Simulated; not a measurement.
# Na5SCoO2, r2SCAN +U: a self-consistent calculation at fixed positions

Program: an electronic-structure code (development build), plane waves with its own PAW datasets. The cell is strained, with displaced atoms. It was generated, and needn't be a real material.

## Input

Lengths are in Å, energies in eV and positions fractional. Keys for the starting density, mixing and convergence are left out.

```yaml
crystal:
  lattice:
    - [4.663084, 0.001851, -0.020315]
    - [0.001851, 4.653751, 0.078505]
    - [-0.035594, 0.137546, 8.079009]
  atoms:
    - { symbol: Na, position: [0.007463, 0.985543, 0.485817] }
    - { symbol: S, position: [0.513217, 0.463058, 0.476218] }
    - { symbol: Na, position: [0.07821, 0.49924, 0.255112] }
    - { symbol: Na, position: [0.515689, 0.949711, 0.252714] }
    - { symbol: Na, position: [0.965044, 0.495604, 0.738994] }
    - { symbol: Na, position: [0.522707, 0.960109, 0.760168] }
    - { symbol: Co, position: [0.928561, 0.938104, 0.026862] }
    - { symbol: O, position: [0.00041, 0.01928, 0.237472] }
    - { symbol: O, position: [0.010041, 0.952392, 0.793401] }
kpoints:
  mp_grid: { grid: [4, 4, 3], shift: [0.5, 0.5, 0.0] }
magnetization:
  spin_polarized: true
scf:
  occupations: { method: fermi_dirac, width: 0.0449 }
hamiltonian:
  pseudopotentials: { kind: paw }
  xc: r2scan
  hubbard:
    projectors: all-electron-ortho-atomic
    sites: [{ species: Co, l: d, u_eff: 1.27 }]
basis:
  ecutwfc: 500
```

## Result

- Free energy: -14622.1777 eV per cell, -1624.6864 eV per atom (its zero depends on the PAW datasets)
- Energy extrapolated to zero smearing: -14622.1777 eV per cell
- Valence electrons: 80
- k-points at the start of the run: 24
- Spin: collinear
- Total spin moment of the cell: about 2.0 μB

Electrons near each atom are the smooth valence density's integral over a sphere (radii in Å: Na 1.40, S 1.32, Co 1.39, O 0.95). The spheres may overlap, only waves up to 11 Å⁻¹ are summed, and the values aren't ionic charges. The spin moments are the program's own, from other spheres that don't overlap.

| Atom | Electrons | Spin moment, μB |
|---|---|---|
| Na 1 | 8.49 | 0.00 |
| S 2 | 5.26 | -0.01 |
| Na 3 | 8.38 | 0.00 |
| Na 4 | 8.40 | 0.00 |
| Na 5 | 8.34 | 0.00 |
| Na 6 | 8.31 | 0.00 |
| Co 7 | 16.87 | 1.76 |
| O 8 | 5.73 | 0.07 |
| O 9 | 5.63 | 0.05 |

Eigenvalues of the Hubbard occupation matrices (spin up; spin down):

- Co 7 3d: 0.81 0.99 0.99 0.99 1.00; 0.08 0.09 0.66 0.97 0.98

Long-wave Fourier components of the smooth valence density, as its integral over the cell times exp(-iG·r), in electrons:

| h k l | d, Å | Re | Im |
|---|---|---|---|
| 0 0 1 | 8.075 | 3.58 | -4.56 |
| 1 0 0 | 4.663 | 26.6 | 6.02 |
| 0 1 0 | 4.652 | 27.1 | 10.3 |
| 0 1 1 | 4.091 | 11.7 | 3.59 |
| 1 0 -1 | 4.053 | 14.1 | 7.72 |
| 0 0 2 | 4.038 | -14.7 | 0.37 |
| 1 0 1 | 4.023 | 6.00 | 4.46 |
| 0 1 -1 | 3.973 | 13.0 | 8.47 |
| 1 1 0 | 3.295 | 1.82 | 10.3 |
| 1 -1 0 | 3.292 | 6.63 | 5.11 |
| 0 1 2 | 3.102 | 7.72 | 0.04 |
| 1 -1 -1 | 3.081 | -1.66 | 6.46 |
| 1 1 1 | 3.070 | 4.85 | 5.44 |
| 1 0 -2 | 3.066 | 4.67 | 8.82 |

This state isn't known to be the ground state.
